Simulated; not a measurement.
# Pt6Gd2, PBE: a self-consistent calculation at fixed positions

Program: an electronic-structure code (development build), plane waves with its own PAW datasets. The cell matches entry 1523412 of the Crystallography Open Database, at 0.993 times its volume per atom.

## Input

Lengths are in Å, energies in eV and positions fractional. Keys for the starting density, mixing and convergence are left out.

```yaml
crystal:
  lattice:
    - [4.0806937, 4.0806937, 0.0]
    - [4.0806937, -4.0806937, 0.0]
    - [0.0, 0.0, 4.0806937]
  atoms:
    - { symbol: Pt, position: [0.25, 0.75, 0.5] }
    - { symbol: Pt, position: [0.75, 0.25, 0.5] }
    - { symbol: Pt, position: [0.25, 0.25, 0.5] }
    - { symbol: Pt, position: [0.75, 0.75, 0.5] }
    - { symbol: Pt, position: [0.0, 0.5, 0.0] }
    - { symbol: Pt, position: [0.5, 0.0, 0.0] }
    - { symbol: Gd, position: [0.0, 0.0, 0.0], spin: 7.0 }
    - { symbol: Gd, position: [0.5, 0.5, 0.0], spin: 7.0 }
kpoints:
  mp_grid: { grid: [3, 3, 5], shift: [0.5, 0.5, 0.5] }
magnetization:
  spin_polarized: true
scf:
  occupations: { method: fermi_dirac }
hamiltonian:
  pseudopotentials: { kind: paw }
  xc: pbe
basis:
  ecutwfc: 420
```

## Result

- Free energy: -93809.8968 eV per cell, -11726.2371 eV per atom (its zero depends on the PAW datasets)
- Energy extrapolated to zero smearing: -93809.7862 eV per cell
- Valence electrons: 144
- k-points at the start of the run: 9
- Spin: collinear
- Total spin moment of the cell: about 14.1 μB

Electrons near each atom are the smooth valence density's integral over a sphere (radii in Å: Pt 1.40, Gd 1.40). The spheres may overlap, only waves up to 11 Å⁻¹ are summed, and the values aren't ionic charges. The spin moments are the program's own, from other spheres that don't overlap.

| Atom | Electrons | Spin moment, μB |
|---|---|---|
| Pt 1 | 17.04 | 0.01 |
| Pt 2 | 17.04 | 0.01 |
| Pt 3 | 17.04 | 0.01 |
| Pt 4 | 17.04 | 0.01 |
| Pt 5 | 17.04 | 0.01 |
| Pt 6 | 17.04 | 0.01 |
| Gd 7 | 16.06 | 6.92 |
| Gd 8 | 16.06 | 6.92 |

Long-wave Fourier components of the smooth valence density, as its integral over the cell times exp(-iG·r), in electrons:

| h k l | d, Å | Re | Im |
|---|---|---|---|
| 0 0 1 | 4.081 | -1.10 | 0.00 |
| 1 1 0 | 4.081 | -1.07 | 0.00 |
| 1 -1 0 | 4.081 | -1.07 | 0.00 |
| 0 2 0 | 2.885 | -0.77 | 0.00 |
| 1 1 1 | 2.885 | -0.77 | 0.00 |
| 1 1 -1 | 2.885 | -0.77 | 0.00 |
| 1 -1 1 | 2.885 | -0.77 | 0.00 |
| 1 -1 -1 | 2.885 | -0.77 | 0.00 |
| 2 0 0 | 2.885 | -0.77 | 0.00 |
| 0 2 1 | 2.356 | 65.5 | 0.00 |
| 0 2 -1 | 2.356 | 65.5 | 0.00 |
| 2 0 1 | 2.356 | 65.5 | 0.00 |
| 2 0 -1 | 2.356 | 65.5 | 0.00 |
| 0 0 2 | 2.040 | 52.9 | 0.00 |

This state isn't known to be the ground state.
